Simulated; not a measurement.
# Ge4Dy2, PBE: a self-consistent calculation at fixed positions

Program: an electronic-structure code (development build), plane waves with its own PAW datasets. The cell is disordered. It was generated, and needn't be a real material.

## Input

Lengths are in Å, energies in eV and positions fractional. Keys for the starting density, mixing and convergence are left out.

```yaml
crystal:
  lattice:
    - [5.112006, 0.459621, -0.179173]
    - [0.409936, 5.527863, 0.463185]
    - [-1.348343, 0.276549, 4.800494]
  atoms:
    - { symbol: Ge, position: [0.808708, 0.772507, 0.355684] }
    - { symbol: Ge, position: [0.906902, 0.990191, 0.790305] }
    - { symbol: Ge, position: [0.303448, 0.76015, 0.382505] }
    - { symbol: Ge, position: [0.40064, 0.976292, 0.813572] }
    - { symbol: Dy, position: [0.774941, 0.500323, 0.880554] }
    - { symbol: Dy, position: [0.437111, 0.249879, 0.290838] }
kpoints:
  mp_grid: { grid: [4, 4, 4], shift: [0.5, 0.0, 0.0] }
magnetization:
  spin_polarized: false
scf:
  occupations: { method: fermi_dirac }
  lower_state_search: "off"
hamiltonian:
  pseudopotentials: { kind: paw }
  xc: pbe
basis:
  ecutwfc: 420
```

## Result

- Free energy: -38383.7680 eV per cell, -6397.2947 eV per atom (its zero depends on the PAW datasets)
- Energy extrapolated to zero smearing: -38383.0330 eV per cell
- Valence electrons: 96
- k-points at the start of the run: 32
- Spin: not polarised

Electrons near each atom are the smooth valence density's integral over a sphere (radii in Å: Ge 1.40, Dy 1.40). The spheres may overlap, only waves up to 11 Å⁻¹ are summed, and the values aren't ionic charges.

| Atom | Electrons |
|---|---|
| Ge 1 | 13.08 |
| Ge 2 | 13.08 |
| Ge 3 | 13.08 |
| Ge 4 | 13.08 |
| Dy 5 | 18.00 |
| Dy 6 | 17.99 |

Long-wave Fourier components of the smooth valence density, as the integral over the cell of the density times exp(-iG·r), in electrons:

| h k l | d, Å | Re | Im |
|---|---|---|---|
| 0 1 0 | 5.409 | 10.0 | 10.1 |
| 1 0 0 | 4.800 | -11.9 | 9.31 |
| 0 0 1 | 4.697 | -0.87 | 0.53 |
| 1 0 -1 | 4.077 | 19.1 | -2.30 |
| 1 1 0 | 4.021 | -6.76 | -0.94 |
| 0 1 1 | 3.894 | -5.74 | -1.36 |
| 1 1 -1 | 3.293 | -25.5 | -19.7 |
| 0 1 -1 | 3.277 | -4.43 | -17.7 |
| 1 -1 0 | 3.274 | 2.98 | -24.8 |
| 1 -1 -1 | 3.219 | 0.62 | -0.38 |
| 1 0 1 | 2.920 | -8.51 | 22.9 |
| 1 1 1 | 2.861 | 18.5 | -7.99 |
| 0 2 0 | 2.704 | -0.04 | 7.12 |
| 1 2 0 | 2.594 | 12.2 | 15.1 |

This state isn't known to be the ground state. Spin polarisation was switched off, and a magnetic state may lie much lower.
